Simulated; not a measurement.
# PbTiN3, LDA with spin-orbit coupling: a self-consistent calculation at fixed positions

Program: an electronic-structure code (development build), plane waves with its own PAW datasets. The cell is a known structure type with other elements put in, at an estimated volume. It was generated, and needn't be a real material.

## Input

Lengths are in Å, energies in eV and positions fractional. Keys for the starting density, mixing and convergence are left out.

```yaml
crystal:
  lattice:
    - [3.966888, 0.0, 0.0]
    - [0.0, 3.966888, 0.0]
    - [0.0, 0.0, 4.207078]
  atoms:
    - { symbol: Pb, position: [0.0, 0.0, 0.0] }
    - { symbol: Ti, position: [0.5, 0.5, 0.5368], spin: 1, spin_axis: [0.0, 0.0, 1.0] }
    - { symbol: "N", position: [0.5, 0.5, 0.11] }
    - { symbol: "N", position: [0.5, 0.0, 0.609] }
    - { symbol: "N", position: [0.0, 0.5, 0.609] }
kpoints:
  mp_grid: { grid: [5, 5, 4], shift: [0.5, 0.5, 0.5] }
magnetization:
  noncollinear: true
  spin_orbit: true
scf:
  occupations: { method: cold, width: 0.0348 }
hamiltonian:
  pseudopotentials: { kind: paw_fr }
  xc: lda
basis:
  ecutwfc: 420
```

## Result

- Free energy: -15209.0500 eV per cell, -3041.8100 eV per atom (its zero depends on the PAW datasets)
- Energy extrapolated to zero smearing: -15209.0495 eV per cell
- Valence electrons: 41
- k-points at the start of the run: 14
- Spin: spinor wavefunctions
- Total spin moment of the cell: about (0.0, 0.0, 0.1) μB

Electrons near each atom are the smooth valence density's integral over a sphere (radii in Å: Pb 1.40, Ti 1.40, N 1.02). The spheres may overlap, only waves up to 11 Å⁻¹ are summed, and the values aren't ionic charges. The spin moments are the program's own, under a smooth weight round each atom that overlaps its neighbours', so an atom can show some of a neighbour's spin and they needn't add up to the total.

| Atom | Electrons | Spin moment (x, y, z), μB |
|---|---|---|
| Pb 1 | 11.87 | 0.00, 0.00, 0.00 |
| Ti 2 | 12.16 | 0.00, 0.00, 0.01 |
| N 3 | 4.66 | 0.00, 0.00, 0.02 |
| N 4 | 4.64 | 0.00, 0.00, 0.04 |
| N 5 | 4.64 | 0.00, 0.00, 0.04 |

Long-wave Fourier components of the smooth valence density, as its integral over the cell times exp(-iG·r), in electrons:

| h k l | d, Å | Re | Im |
|---|---|---|---|
| 0 0 1 | 4.207 | -2.19 | 4.60 |
| 0 1 0 | 3.967 | -3.37 | 0.00 |
| 1 0 0 | 3.967 | -3.37 | 0.00 |
| 0 1 1 | 2.886 | 11.5 | 0.43 |
| 0 1 -1 | 2.886 | 11.5 | -0.43 |
| 1 0 1 | 2.886 | 11.5 | 0.43 |
| 1 0 -1 | 2.886 | 11.5 | -0.43 |
| 1 1 0 | 2.805 | 10.7 | 0.00 |
| 1 -1 0 | 2.805 | 10.7 | 0.00 |
| 1 1 1 | 2.334 | 5.79 | -3.57 |
| 1 1 -1 | 2.334 | 5.79 | 3.57 |
| 1 -1 1 | 2.334 | 5.79 | -3.57 |
| 1 -1 -1 | 2.334 | 5.79 | 3.57 |
| 0 0 2 | 2.103 | 10.5 | -8.72 |

This state isn't known to be the ground state.
